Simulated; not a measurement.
# O6Si2Sc2, r2SCAN: a self-consistent calculation at fixed positions

Program: an electronic-structure code (development build), plane waves with its own PAW datasets. The cell is a known structure type with other elements put in, at an estimated volume. It was generated, and needn't be a real material.

## Input

Lengths are in Å, energies in eV and positions fractional. Keys for the starting density, mixing and convergence are left out.

```yaml
crystal:
  lattice:
    - [5.07385, 0.0, 0.0]
    - [-2.536925, 4.394084, 0.0]
    - [-2.536925, 1.464695, 5.436467]
  atoms:
    - { symbol: O, position: [0.96038, 0.75, 0.75] }
    - { symbol: O, position: [0.25, 0.46038, 0.75] }
    - { symbol: O, position: [0.53962, 0.03962, 0.75] }
    - { symbol: O, position: [0.03962, 0.25, 0.25] }
    - { symbol: O, position: [0.75, 0.53962, 0.25] }
    - { symbol: O, position: [0.46038, 0.96038, 0.25] }
    - { symbol: Si, position: [0.25, 0.75, 0.75] }
    - { symbol: Si, position: [0.75, 0.25, 0.25] }
    - { symbol: Sc, position: [0.0, 0.0, 0.0] }
    - { symbol: Sc, position: [0.5, 0.5, 0.5] }
kpoints:
  mp_grid: { grid: [4, 4, 4], shift: [0.0, 0.0, 0.5] }
magnetization:
  spin_polarized: false
scf:
  occupations: { method: methfessel_paxton, width: 0.2689 }
  lower_state_search: "off"
hamiltonian:
  pseudopotentials: { kind: paw }
  xc: r2scan
basis:
  ecutwfc: 500
```

## Result

- Free energy: -8979.1197 eV per cell, -897.9120 eV per atom (its zero depends on the PAW datasets)
- Energy extrapolated to zero smearing: -8979.1163 eV per cell
- Valence electrons: 66
- k-points at the start of the run: 10
- Spin: not polarised

Electrons near each atom are the smooth valence density's integral over a sphere (radii in Å: O 0.95, Si 1.40, Sc 1.40). The spheres may overlap, only waves up to 11 Å⁻¹ are summed, and the values aren't ionic charges.

| Atom | Electrons |
|---|---|
| O 1 | 5.98 |
| O 2 | 5.98 |
| O 3 | 5.98 |
| O 4 | 5.98 |
| O 5 | 5.98 |
| O 6 | 5.98 |
| Si 7 | 8.59 |
| Si 8 | 8.59 |
| Sc 9 | 9.57 |
| Sc 10 | 9.57 |

Long-wave Fourier components of the smooth valence density, as its integral over the cell times exp(-iG·r), in electrons:

| h k l | d, Å | Re | Im |
|---|---|---|---|
| 1 0 -1 | 3.868 | 6.56 | 0.00 |
| 1 -1 0 | 3.868 | 6.56 | 0.00 |
| 0 1 1 | 3.868 | 6.56 | 0.00 |
| 0 1 -1 | 2.989 | 19.2 | 0.00 |
| 1 0 1 | 2.989 | 19.2 | 0.00 |
| 1 -1 -2 | 2.989 | 19.2 | 0.00 |
| 0 0 2 | 2.718 | -15.5 | 0.00 |
| 1 1 0 | 2.537 | 0.69 | 0.00 |
| 1 -2 -1 | 2.537 | 0.69 | 0.00 |
| 2 -1 -1 | 2.537 | 0.69 | 0.00 |
| 1 1 1 | 2.299 | -17.7 | 0.00 |
| 1 1 -1 | 2.299 | 17.7 | 0.00 |
| 1 -2 0 | 2.299 | -17.7 | 0.00 |
| 2 -1 0 | 2.299 | 17.7 | 0.00 |

This state isn't known to be the ground state.
